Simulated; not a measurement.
# Bi2Na6, LDA: a self-consistent calculation at fixed positions

Program: an electronic-structure code (development build), plane waves with its own PAW datasets. The cell is disordered. It was generated, and needn't be a real material.

## Input

Lengths are in Å, energies in eV and positions fractional. Keys for the starting density, mixing and convergence are left out.

```yaml
crystal:
  lattice:
    - [6.555432, -1.187123, 0.836701]
    - [-0.120361, 5.823721, -0.001416]
    - [0.712351, -0.5657, 7.268038]
  atoms:
    - { symbol: Bi, position: [0.906934, 0.925406, 0.875271] }
    - { symbol: Bi, position: [0.441682, 0.821551, 0.077614] }
    - { symbol: Na, position: [0.36431, 0.411473, 0.361861] }
    - { symbol: Na, position: [0.968306, 0.448901, 0.051241] }
    - { symbol: Na, position: [0.432964, 0.299059, 0.897653] }
    - { symbol: Na, position: [0.512147, 0.962036, 0.506858] }
    - { symbol: Na, position: [0.893405, 0.458202, 0.611477] }
    - { symbol: Na, position: [0.004266, 0.947976, 0.303069] }
kpoints:
  mp_grid: { grid: [3, 3, 3], shift: [0.5, 0.5, 0.5] }
magnetization:
  spin_polarized: false
scf:
  occupations: { method: methfessel_paxton, width: 0.0236 }
  lower_state_search: "off"
hamiltonian:
  pseudopotentials: { kind: paw }
  xc: lda
basis:
  ecutwfc: 420
```

## Result

- Free energy: -32972.2771 eV per cell, -4121.5346 eV per atom (its zero depends on the PAW datasets)
- Energy extrapolated to zero smearing: -32972.2769 eV per cell
- Valence electrons: 84
- k-points at the start of the run: 14
- Spin: not polarised

Electrons near each atom are the smooth valence density's integral over a sphere (radii in Å: Bi 1.40, Na 1.40). The spheres may overlap, only waves up to 11 Å⁻¹ are summed, and the values aren't ionic charges.

| Atom | Electrons |
|---|---|
| Bi 1 | 12.84 |
| Bi 2 | 12.88 |
| Na 3 | 8.26 |
| Na 4 | 8.25 |
| Na 5 | 8.25 |
| Na 6 | 8.23 |
| Na 7 | 8.25 |
| Na 8 | 8.25 |

Long-wave Fourier components of the smooth valence density, as its integral over the cell times exp(-iG·r), in electrons:

| h k l | d, Å | Re | Im |
|---|---|---|---|
| 0 0 1 | 7.120 | 12.9 | -2.98 |
| 1 0 0 | 6.419 | 0.35 | 0.07 |
| 0 1 0 | 5.707 | 7.26 | 4.77 |
| 1 0 1 | 5.400 | -9.61 | 5.17 |
| 1 -1 0 | 4.718 | 0.67 | 3.23 |
| 0 1 -1 | 4.532 | -2.50 | 6.53 |
| 0 1 1 | 4.378 | 7.58 | 4.95 |
| 1 -1 1 | 4.335 | 10.3 | 3.05 |
| 1 0 -1 | 4.316 | 14.0 | -5.67 |
| 1 1 0 | 3.922 | -6.31 | 4.60 |
| 1 -1 -1 | 3.625 | -3.85 | 3.53 |
| 1 1 1 | 3.609 | -1.11 | -5.09 |
| 0 0 2 | 3.560 | 14.4 | 7.87 |
| 1 0 2 | 3.455 | -6.17 | 0.01 |

This state isn't known to be the ground state.
